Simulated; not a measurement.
# O2Sn2Cl2, r2SCAN: a self-consistent calculation at fixed positions

Program: an electronic-structure code (development build), plane waves with its own PAW datasets. The cell is a known structure type with other elements put in, at an estimated volume. It was generated, and needn't be a real material.

## Input

Lengths are in Å, energies in eV and positions fractional. Keys for the starting density, mixing and convergence are left out.

```yaml
crystal:
  lattice:
    - [3.875192, 0.0, 0.0]
    - [0.0, 3.875192, 0.0]
    - [0.0, 0.0, 6.887573]
  atoms:
    - { symbol: O, position: [0.0, 0.0, 0.0] }
    - { symbol: O, position: [0.5, 0.5, 0.0] }
    - { symbol: Sn, position: [0.5, 0.0, 0.1622] }
    - { symbol: Sn, position: [0.0, 0.5, 0.8378] }
    - { symbol: Cl, position: [0.5, 0.0, 0.6349] }
    - { symbol: Cl, position: [0.0, 0.5, 0.3651] }
kpoints:
  mp_grid: { grid: [5, 5, 3], shift: [0.5, 0.5, 0.5] }
magnetization:
  spin_polarized: false
scf:
  occupations: { method: fermi_dirac }
  lower_state_search: "off"
hamiltonian:
  pseudopotentials: { kind: paw }
  xc: r2scan
basis:
  ecutwfc: 500
```

## Result

- Free energy: -15383.0774 eV per cell, -2563.8462 eV per atom (its zero depends on the PAW datasets)
- Energy extrapolated to zero smearing: -15383.0303 eV per cell
- Valence electrons: 54
- k-points at the start of the run: 12
- Spin: not polarised

Electrons near each atom are the smooth valence density's integral over a sphere (radii in Å: O 0.95, Sn 1.40, Cl 1.28). The spheres may overlap, only waves up to 11 Å⁻¹ are summed, and the values aren't ionic charges.

| Atom | Electrons |
|---|---|
| O 1 | 5.69 |
| O 2 | 5.69 |
| Sn 3 | 12.03 |
| Sn 4 | 12.03 |
| Cl 5 | 6.18 |
| Cl 6 | 6.18 |

Long-wave Fourier components of the smooth valence density, as its integral over the cell times exp(-iG·r), in electrons:

| h k l | d, Å | Re | Im |
|---|---|---|---|
| 0 0 1 | 6.888 | 15.9 | 0.00 |
| 0 0 2 | 3.444 | 0.46 | 0.00 |
| 0 1 1 | 3.377 | 0.00 | -8.90 |
| 0 1 -1 | 3.377 | 0.00 | 8.90 |
| 1 0 1 | 3.377 | 0.00 | 8.90 |
| 1 0 -1 | 3.377 | 0.00 | -8.90 |
| 1 1 0 | 2.740 | -12.5 | 0.00 |
| 1 -1 0 | 2.740 | -12.5 | 0.00 |
| 0 1 2 | 2.574 | 0.00 | -17.9 |
| 0 1 -2 | 2.574 | 0.00 | 17.9 |
| 1 0 2 | 2.574 | 0.00 | 17.9 |
| 1 0 -2 | 2.574 | 0.00 | -17.9 |
| 1 1 1 | 2.546 | 4.21 | 0.00 |
| 1 1 -1 | 2.546 | 4.21 | 0.00 |

This state isn't known to be the ground state.
